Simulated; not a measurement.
# Ru3Sb4, HSE06: a self-consistent calculation at fixed positions

Program: an electronic-structure code (development build), plane waves with its own PAW datasets. The cell is a crystal's, with a point defect. It was generated, and needn't be a real material.

## Input

Lengths are in Å, energies in eV and positions fractional. Keys for the starting density, mixing and convergence are left out.

```yaml
crystal:
  lattice:
    - [5.708633, -0.021883, -0.017891]
    - [-0.013592, 3.566726, 0.016059]
    - [-0.019748, 0.02854, 6.344194]
  atoms:
    - { symbol: Ru, position: [0.500383, 0.747786, 0.714675] }
    - { symbol: Ru, position: [0.48611, 0.233386, 0.299455] }
    - { symbol: Ru, position: [0.015883, 0.697378, 0.806437] }
    - { symbol: Sb, position: [0.215544, 0.221054, 0.582554] }
    - { symbol: Sb, position: [0.309497, 0.736014, 0.076908] }
    - { symbol: Sb, position: [0.702168, 0.252625, 0.927447] }
    - { symbol: Sb, position: [0.816821, 0.778582, 0.423597] }
kpoints:
  mp_grid: { grid: [2, 4, 2], shift: [0, 0, 0] }
magnetization:
  spin_polarized: false
scf:
  occupations: { method: fermi_dirac }
hamiltonian:
  pseudopotentials: { kind: paw }
  xc: hse06
basis:
  ecutwfc: 420
```

## Result

The hybrid ran on the mesh above. Its free energy and density were then corrected to a 3×5×3 mesh, by adding the change that a PBE run showed between the two meshes.

- Free energy: -43595.9827 eV per cell, -6227.9975 eV per atom (its zero depends on the PAW datasets)
- Valence electrons: 108
- k-points at the start of the run: 12
- Spin: not polarised

Electrons near each atom are the smooth valence density's integral over a sphere (radii in Å: Ru 1.40, Sb 1.40). The spheres may overlap, only waves up to 11 Å⁻¹ are summed, and the values aren't ionic charges.

| Atom | Electrons |
|---|---|
| Ru 1 | 15.76 |
| Ru 2 | 15.69 |
| Ru 3 | 15.68 |
| Sb 4 | 13.62 |
| Sb 5 | 13.56 |
| Sb 6 | 13.46 |
| Sb 7 | 13.25 |

Long-wave Fourier components of the smooth valence density, as its integral over the cell times exp(-iG·r), in electrons:

| h k l | d, Å | Re | Im |
|---|---|---|---|
| 0 0 1 | 6.344 | -2.12 | 13.7 |
| 1 0 0 | 5.708 | -14.4 | -3.08 |
| 1 0 -1 | 4.256 | -2.57 | -10.1 |
| 1 0 1 | 4.230 | -1.23 | 11.4 |
| 0 1 0 | 3.567 | -0.06 | 10.5 |
| 0 0 2 | 3.172 | -4.44 | 7.52 |
| 0 1 1 | 3.121 | -16.6 | -0.02 |
| 0 1 -1 | 3.097 | 6.22 | 7.62 |
| 1 -1 0 | 3.035 | -3.04 | -9.54 |
| 1 1 0 | 3.014 | -2.52 | 10.8 |
| 2 0 0 | 2.854 | 0.96 | 3.46 |
| 1 0 -2 | 2.780 | 32.9 | -4.23 |
| 1 0 2 | 2.765 | -16.3 | 8.17 |
| 1 -1 -1 | 2.750 | -21.2 | 3.31 |

This state isn't known to be the ground state.
